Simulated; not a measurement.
# HoNaSe2, a composed functional: a self-consistent calculation at fixed positions

Program: an electronic-structure code (development build), plane waves with its own PAW datasets. The cell is a known structure type with other elements put in, at an estimated volume. It was generated, and needn't be a real material.

## Input

Lengths are in Å, energies in eV and positions fractional. Keys for the starting density, mixing and convergence are left out.

```yaml
crystal:
  lattice:
    - [4.012694, 0.0, 0.0]
    - [-2.006347, 3.475096, 0.0]
    - [0.0, -2.316727, 6.823786]
  atoms:
    - { symbol: Ho, position: [0.5, 0.0, 0.5] }
    - { symbol: Na, position: [0.0, 0.0, 0.0] }
    - { symbol: Se, position: [0.24146, 0.48292, 0.72438] }
    - { symbol: Se, position: [0.75854, 0.51708, 0.27562] }
kpoints:
  mp_grid: { grid: [5, 6, 3], shift: [0.5, 0.0, 0.0] }
magnetization:
  spin_polarized: false
scf:
  occupations: { method: gaussian, width: 0.0355 }
  lower_state_search: standard
hamiltonian:
  pseudopotentials: { kind: paw }
  xc: { exchange: r2scan, correlation: pbe }
basis:
  ecutwfc: 500
```

## Result

- Free energy: -23777.3972 eV per cell, -5944.3493 eV per atom (its zero depends on the PAW datasets)
- Energy extrapolated to zero smearing: -23777.3853 eV per cell
- Valence electrons: 62
- k-points at the start of the run: 46
- Spin: not polarised

Electrons near each atom are the smooth valence density's integral over a sphere (radii in Å: Ho 1.40, Na 1.40, Se 1.40). The spheres may overlap, only waves up to 11 Å⁻¹ are summed, and the values aren't ionic charges.

| Atom | Electrons |
|---|---|
| Ho 1 | 18.89 |
| Na 2 | 8.24 |
| Se 3 | 15.23 |
| Se 4 | 15.23 |

Long-wave Fourier components of the smooth valence density, as its integral over the cell times exp(-iG·r), in electrons:

| h k l | d, Å | Re | Im |
|---|---|---|---|
| 0 0 1 | 6.824 | -15.3 | 0.00 |
| 0 1 -1 | 3.426 | -6.35 | 0.00 |
| 1 0 0 | 3.426 | -6.35 | 0.00 |
| 1 -1 0 | 3.426 | -6.34 | 0.00 |
| 0 0 2 | 3.412 | -0.90 | 0.00 |
| 0 1 0 | 3.291 | -1.93 | 0.00 |
| 1 0 -1 | 3.291 | -1.93 | 0.00 |
| 1 -1 1 | 3.291 | -1.91 | 0.00 |
| 0 1 -2 | 2.875 | 40.4 | 0.00 |
| 1 0 1 | 2.875 | 40.4 | 0.00 |
| 1 -1 -1 | 2.875 | 40.4 | 0.00 |
| 0 1 1 | 2.649 | -0.67 | 0.00 |
| 1 0 -2 | 2.649 | -0.67 | 0.00 |
| 1 -1 2 | 2.649 | -0.66 | 0.00 |

This state isn't known to be the ground state.
